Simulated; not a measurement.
# Na2O2Hg, a composed functional: a self-consistent calculation at fixed positions

Program: an electronic-structure code (development build), plane waves with its own PAW datasets. The cell matches entry 1537427 of the Crystallography Open Database, at 1.032 times its volume per atom.

## Input

Lengths are in Å, energies in eV and positions fractional. Keys for the starting density, mixing and convergence are left out.

```yaml
crystal:
  lattice:
    - [0.0, 3.455547, 0.0]
    - [3.455547, 0.0, 0.0]
    - [1.727773, 1.727773, -6.729223]
  atoms:
    - { symbol: Na, position: [0.325, 0.325, 0.35] }
    - { symbol: Na, position: [0.675, 0.675, 0.65] }
    - { symbol: O, position: [0.147, 0.147, 0.706] }
    - { symbol: O, position: [0.853, 0.853, 0.294] }
    - { symbol: Hg, position: [0.0, 0.0, 0.0] }
kpoints:
  mp_grid: { grid: [5, 5, 3], shift: [0.0, 0.0, 0.0] }
magnetization:
  spin_polarized: false
scf:
  occupations: { method: gaussian, width: 0.0212 }
  lower_state_search: "off"
hamiltonian:
  pseudopotentials: { kind: paw }
  xc: { exchange: r2scan, correlation: pbe }
basis:
  ecutwfc: 500
```

## Result

- Free energy: -17941.2352 eV per cell, -3588.2470 eV per atom (its zero depends on the PAW datasets)
- Energy extrapolated to zero smearing: -17941.2352 eV per cell
- Valence electrons: 50
- k-points at the start of the run: 24
- Spin: not polarised

Electrons near each atom are the smooth valence density's integral over a sphere (radii in Å: Na 1.40, O 0.95, Hg 1.40). The spheres may overlap, only waves up to 11 Å⁻¹ are summed, and the values aren't ionic charges.

| Atom | Electrons |
|---|---|
| Na 1 | 8.33 |
| Na 2 | 8.33 |
| O 3 | 5.65 |
| O 4 | 5.65 |
| Hg 5 | 18.86 |

Long-wave Fourier components of the smooth valence density, as its integral over the cell times exp(-iG·r), in electrons:

| h k l | d, Å | Re | Im |
|---|---|---|---|
| 0 0 1 | 6.729 | 4.97 | 0.00 |
| 0 0 2 | 3.365 | 0.79 | 0.00 |
| 0 1 0 | 3.347 | 13.1 | 0.00 |
| 0 1 1 | 3.347 | 13.1 | 0.00 |
| 1 0 0 | 3.347 | 13.1 | 0.00 |
| 1 0 1 | 3.347 | 13.1 | 0.00 |
| 0 1 2 | 2.738 | 16.3 | 0.00 |
| 0 1 -1 | 2.738 | 16.3 | 0.00 |
| 1 0 2 | 2.738 | 16.3 | 0.00 |
| 1 0 -1 | 2.738 | 16.3 | 0.00 |
| 1 1 1 | 2.443 | 29.8 | 0.00 |
| 1 -1 0 | 2.443 | 29.8 | 0.00 |
| 1 1 0 | 2.297 | 0.58 | 0.00 |
| 1 1 2 | 2.297 | 0.58 | 0.00 |

This state isn't known to be the ground state.
